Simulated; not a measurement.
# Cr6Ir2, PBE: a self-consistent calculation at fixed positions

Program: an electronic-structure code (development build), plane waves with its own PAW datasets. The cell is strained, with displaced atoms. It was generated, and needn't be a real material.

## Input

Lengths are in Å, energies in eV and positions fractional. Keys for the starting density, mixing and convergence are left out.

```yaml
crystal:
  lattice:
    - [4.506686, 0.000438, -0.002026]
    - [0.000438, 4.508692, 0.000616]
    - [-0.002026, 0.000616, 4.506673]
  atoms:
    - { symbol: Cr, position: [0.250616, 0.002523, 0.5065] }
    - { symbol: Cr, position: [0.490432, 0.746879, 0.010274] }
    - { symbol: Cr, position: [0.762497, 0.010958, 0.488353] }
    - { symbol: Cr, position: [0.485622, 0.237728, 0.99895] }
    - { symbol: Cr, position: [0.997251, 0.507429, 0.744925] }
    - { symbol: Cr, position: [0.005162, 0.508411, 0.243059] }
    - { symbol: Ir, position: [0.003333, 0.992015, 0.989645] }
    - { symbol: Ir, position: [0.491783, 0.489147, 0.519051] }
kpoints:
  mp_grid: { grid: [4, 4, 4], shift: [0.0, 0.0, 0.0] }
magnetization:
  spin_polarized: false
scf:
  occupations: { method: fermi_dirac }
  lower_state_search: "off"
hamiltonian:
  pseudopotentials: { kind: paw }
  xc: pbe
basis:
  ecutwfc: 420
```

## Result

- Free energy: -44136.6007 eV per cell, -5517.0751 eV per atom (its zero depends on the PAW datasets)
- Energy extrapolated to zero smearing: -44136.4114 eV per cell
- Valence electrons: 118
- k-points at the start of the run: 36
- Spin: not polarised

Electrons near each atom are the smooth valence density's integral over a sphere (radii in Å: Cr 1.40, Ir 1.40). The spheres may overlap, only waves up to 11 Å⁻¹ are summed, and the values aren't ionic charges.

| Atom | Electrons |
|---|---|
| Cr 1 | 14.36 |
| Cr 2 | 14.30 |
| Cr 3 | 14.27 |
| Cr 4 | 14.32 |
| Cr 5 | 14.37 |
| Cr 6 | 14.26 |
| Ir 7 | 16.68 |
| Ir 8 | 16.62 |

Long-wave Fourier components of the smooth valence density, as its integral over the cell times exp(-iG·r), in electrons:

| h k l | d, Å | Re | Im |
|---|---|---|---|
| 0 1 0 | 4.509 | 0.68 | -0.03 |
| 1 0 0 | 4.507 | 0.94 | -2.92 |
| 0 0 1 | 4.507 | 0.22 | 1.40 |
| 1 0 -1 | 3.188 | 0.06 | -1.08 |
| 0 1 1 | 3.188 | 2.55 | 1.22 |
| 1 1 0 | 3.188 | 1.75 | 2.49 |
| 1 -1 0 | 3.187 | 1.34 | -1.77 |
| 0 1 -1 | 3.187 | 1.01 | 2.97 |
| 1 0 1 | 3.185 | 1.41 | -1.19 |
| 1 -1 -1 | 2.603 | -2.52 | -2.07 |
| 1 1 -1 | 2.603 | -2.53 | -2.09 |
| 1 1 1 | 2.602 | -1.14 | 0.67 |
| 1 -1 1 | 2.601 | 1.48 | 1.14 |
| 0 2 0 | 2.254 | 28.7 | -2.54 |

This state isn't known to be the ground state.
